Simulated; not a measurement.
# Fe2Ni4S8, PBE: a self-consistent calculation at fixed positions

Program: an electronic-structure code (development build), plane waves with its own PAW datasets. The cell matches entry 9000978 of the Crystallography Open Database, at 0.982 times its volume per atom.

## Input

Lengths are in Å, energies in eV and positions fractional. Keys for the starting density, mixing and convergence are left out.

```yaml
crystal:
  lattice:
    - [0.0, 4.703219, 4.703219]
    - [4.703219, 0.0, 4.703219]
    - [4.703219, 4.703219, 0.0]
  atoms:
    - { symbol: Fe, position: [0.125, 0.125, 0.125] }
    - { symbol: Fe, position: [0.875, 0.875, 0.875] }
    - { symbol: Ni, position: [0.5, 0.5, 0.5] }
    - { symbol: Ni, position: [0.0, 0.5, 0.5] }
    - { symbol: Ni, position: [0.5, 0.5, 0.0] }
    - { symbol: Ni, position: [0.5, 0.0, 0.5] }
    - { symbol: S, position: [0.259, 0.259, 0.259] }
    - { symbol: S, position: [0.277, 0.741, 0.741] }
    - { symbol: S, position: [0.259, 0.259, 0.723] }
    - { symbol: S, position: [0.741, 0.277, 0.741] }
    - { symbol: S, position: [0.723, 0.259, 0.259] }
    - { symbol: S, position: [0.741, 0.741, 0.741] }
    - { symbol: S, position: [0.259, 0.723, 0.259] }
    - { symbol: S, position: [0.741, 0.741, 0.277] }
kpoints:
  mp_grid: { grid: [4, 4, 4], shift: [0.0, 0.0, 0.0] }
magnetization:
  spin_polarized: false
scf:
  occupations: { method: fermi_dirac }
  lower_state_search: "off"
hamiltonian:
  pseudopotentials: { kind: paw }
  xc: pbe
basis:
  ecutwfc: 420
```

## Result

- Free energy: -39541.5246 eV per cell, -2824.3946 eV per atom (its zero depends on the PAW datasets)
- Energy extrapolated to zero smearing: -39541.3811 eV per cell
- Valence electrons: 152
- k-points at the start of the run: 8
- Spin: not polarised

Electrons near each atom are the smooth valence density's integral over a sphere (radii in Å: Fe 1.40, Ni 1.38, S 1.32). The spheres may overlap, only waves up to 11 Å⁻¹ are summed, and the values aren't ionic charges.

| Atom | Electrons |
|---|---|
| Fe 1 | 16.19 |
| Fe 2 | 16.19 |
| Ni 3 | 18.18 |
| Ni 4 | 18.18 |
| Ni 5 | 18.18 |
| Ni 6 | 18.18 |
| S 7 | 5.50 |
| S 8 | 5.50 |
| S 9 | 5.50 |
| S 10 | 5.50 |
| S 11 | 5.50 |
| S 12 | 5.50 |
| S 13 | 5.50 |
| S 14 | 5.50 |

Long-wave Fourier components of the smooth valence density, as its integral over the cell times exp(-iG·r), in electrons:

| h k l | d, Å | Re | Im |
|---|---|---|---|
| 0 1 0 | 5.431 | -15.6 | 0.00 |
| 1 0 0 | 5.431 | -15.6 | 0.00 |
| 1 1 1 | 5.431 | 15.6 | 0.00 |
| 0 0 1 | 5.431 | -15.6 | 0.00 |
| 0 1 -1 | 3.326 | 24.4 | 0.00 |
| 1 0 -1 | 3.326 | 24.4 | 0.00 |
| 1 1 2 | 3.326 | -24.4 | 0.00 |
| 1 2 1 | 3.326 | -24.4 | 0.00 |
| 1 -1 0 | 3.326 | 24.4 | 0.00 |
| 2 1 1 | 3.326 | -24.4 | 0.00 |
| 0 1 2 | 2.836 | -41.5 | 0.00 |
| 0 2 1 | 2.836 | -41.5 | 0.00 |
| 1 0 2 | 2.836 | -41.5 | 0.00 |
| 1 2 2 | 2.836 | -41.5 | 0.00 |

This state isn't known to be the ground state.
